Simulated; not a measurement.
# RhSe2, r2SCAN with spin-orbit coupling: a self-consistent calculation at fixed positions

Program: an electronic-structure code (development build), plane waves with its own PAW datasets. The cell is a known structure type with other elements put in, at an estimated volume. It was generated, and needn't be a real material.

## Input

Lengths are in Å, energies in eV and positions fractional. Keys for the starting density, mixing and convergence are left out.

```yaml
crystal:
  lattice:
    - [1.856887, 3.216222, 0.0]
    - [-1.856887, 3.216222, 0.0]
    - [0.0, 0.0, 5.048582]
  atoms:
    - { symbol: Rh, position: [0.0, 0.0, 0.0], spin: 1, spin_axis: [0.0, 0.0, 1.0] }
    - { symbol: Se, position: [0.3333, 0.3334, 0.25] }
    - { symbol: Se, position: [0.6667, 0.6666, 0.75] }
kpoints:
  mp_grid: { grid: [6, 6, 4], shift: [0.0, 0.0, 0.5] }
magnetization:
  noncollinear: true
  spin_orbit: true
scf:
  occupations: { method: fermi_dirac }
hamiltonian:
  pseudopotentials: { kind: paw_fr }
  xc: r2scan
basis:
  ecutwfc: 500
```

## Result

- Free energy: -17359.4326 eV per cell, -5786.4775 eV per atom (its zero depends on the PAW datasets)
- Energy extrapolated to zero smearing: -17359.4026 eV per cell
- Valence electrons: 49
- k-points at the start of the run: 42
- Spin: spinor wavefunctions, with every site's spin moment under 0.01 μB

Electrons near each atom are the smooth valence density's integral over a sphere (radii in Å: Rh 1.40, Se 1.40). The spheres may overlap, only waves up to 11 Å⁻¹ are summed, and the values aren't ionic charges.

| Atom | Electrons |
|---|---|
| Rh 1 | 16.44 |
| Se 2 | 15.07 |
| Se 3 | 15.07 |

Long-wave Fourier components of the smooth valence density, as the integral over the cell of the density times exp(-iG·r), in electrons:

| h k l | d, Å | Re | Im |
|---|---|---|---|
| 0 0 1 | 5.049 | 14.2 | 0.00 |
| 0 1 1 | 2.713 | -7.78 | 0.00 |
| 0 1 -1 | 2.713 | 27.2 | 0.00 |
| 1 1 1 | 2.713 | 27.2 | 0.00 |
| 1 1 -1 | 2.713 | -7.79 | 0.00 |
| 1 0 1 | 2.713 | -7.79 | 0.00 |
| 1 0 -1 | 2.713 | 27.2 | 0.00 |
| 0 0 2 | 2.524 | -10.1 | 0.00 |
| 0 1 2 | 1.986 | 14.3 | 0.00 |
| 0 1 -2 | 1.986 | 14.3 | 0.00 |
| 1 0 2 | 1.986 | 14.3 | 0.00 |
| 1 0 -2 | 1.986 | 14.3 | 0.00 |
| 1 1 2 | 1.986 | 14.3 | 0.00 |
| 1 1 -2 | 1.986 | 14.3 | 0.00 |

This state isn't known to be the ground state.
